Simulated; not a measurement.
# Mg8Yb4C, PBEsol: a self-consistent calculation at fixed positions

Program: an electronic-structure code (development build), plane waves with its own PAW datasets. The cell is a crystal's, with a point defect. It was generated, and needn't be a real material.

## Input

Lengths are in Å, energies in eV and positions fractional. Keys for the starting density, mixing and convergence are left out.

```yaml
crystal:
  lattice:
    - [6.289914, 0.000261, -0.037115]
    - [-3.144732, 5.409439, 0.105194]
    - [-0.060134, 0.162085, 10.132249]
  atoms:
    - { symbol: Mg, position: [0.833773, 0.684639, 0.252356] }
    - { symbol: Mg, position: [0.174965, 0.853438, 0.753243] }
    - { symbol: Mg, position: [0.345465, 0.168661, 0.233916] }
    - { symbol: Mg, position: [0.160821, 0.302884, 0.737728] }
    - { symbol: Mg, position: [0.751543, 0.093033, 0.267649] }
    - { symbol: Mg, position: [0.6711, 0.851638, 0.749415] }
    - { symbol: Yb, position: [0.328885, 0.64234, 0.048801] }
    - { symbol: Yb, position: [0.682902, 0.323978, 0.581825] }
    - { symbol: Yb, position: [0.334193, 0.669379, 0.420651] }
    - { symbol: Yb, position: [0.636976, 0.335422, 0.918772] }
    - { symbol: Mg, position: [0.047536, 0.01073, 0.010342] }
    - { symbol: Mg, position: [0.98537, 0.007214, 0.506562] }
    - { symbol: C, position: [0.468383, 0.918247, 0.837204] }
kpoints:
  mp_grid: { grid: [4, 4, 2], shift: [0.0, 0.5, 0.0] }
magnetization:
  spin_polarized: false
scf:
  occupations: { method: fermi_dirac, width: 0.0789 }
  lower_state_search: "off"
hamiltonian:
  pseudopotentials: { kind: paw }
  xc: pbesol
basis:
  ecutwfc: 420
```

## Result

- Free energy: -70246.2462 eV per cell, -5403.5574 eV per atom (its zero depends on the PAW datasets)
- Energy extrapolated to zero smearing: -70246.0745 eV per cell
- Valence electrons: 180
- k-points at the start of the run: 16
- Spin: not polarised

Electrons near each atom are the smooth valence density's integral over a sphere (radii in Å: Mg 1.40, Yb 1.40, C 1.06). The spheres may overlap, only waves up to 11 Å⁻¹ are summed, and the values aren't ionic charges.

| Atom | Electrons |
|---|---|
| Mg 1 | 8.87 |
| Mg 2 | 9.34 |
| Mg 3 | 8.88 |
| Mg 4 | 8.90 |
| Mg 5 | 8.90 |
| Mg 6 | 9.49 |
| Yb 7 | 21.94 |
| Yb 8 | 21.94 |
| Yb 9 | 21.95 |
| Yb 10 | 22.00 |
| Mg 11 | 8.86 |
| Mg 12 | 8.88 |
| C 13 | 3.73 |

Long-wave Fourier components of the smooth valence density, as its integral over the cell times exp(-iG·r), in electrons:

| h k l | d, Å | Re | Im |
|---|---|---|---|
| 0 0 1 | 10.128 | 2.98 | 7.77 |
| 1 0 0 | 5.438 | -25.1 | -2.40 |
| 1 -1 0 | 5.436 | -15.1 | 0.84 |
| 0 1 0 | 5.407 | -6.86 | -0.02 |
| 0 0 2 | 5.064 | 13.5 | 6.05 |
| 1 -1 -1 | 4.843 | -10.4 | -1.20 |
| 0 1 1 | 4.835 | 16.3 | 2.21 |
| 1 0 1 | 4.803 | -21.3 | -10.4 |
| 1 0 -1 | 4.779 | 6.27 | -8.32 |
| 1 -1 1 | 4.738 | 21.3 | -9.35 |
| 0 1 -1 | 4.708 | -22.2 | 0.14 |
| 0 1 2 | 3.757 | -32.3 | 0.69 |
| 1 -1 -2 | 3.755 | -8.79 | 11.0 |
| 1 0 2 | 3.717 | -6.51 | -18.9 |

This state isn't known to be the ground state.
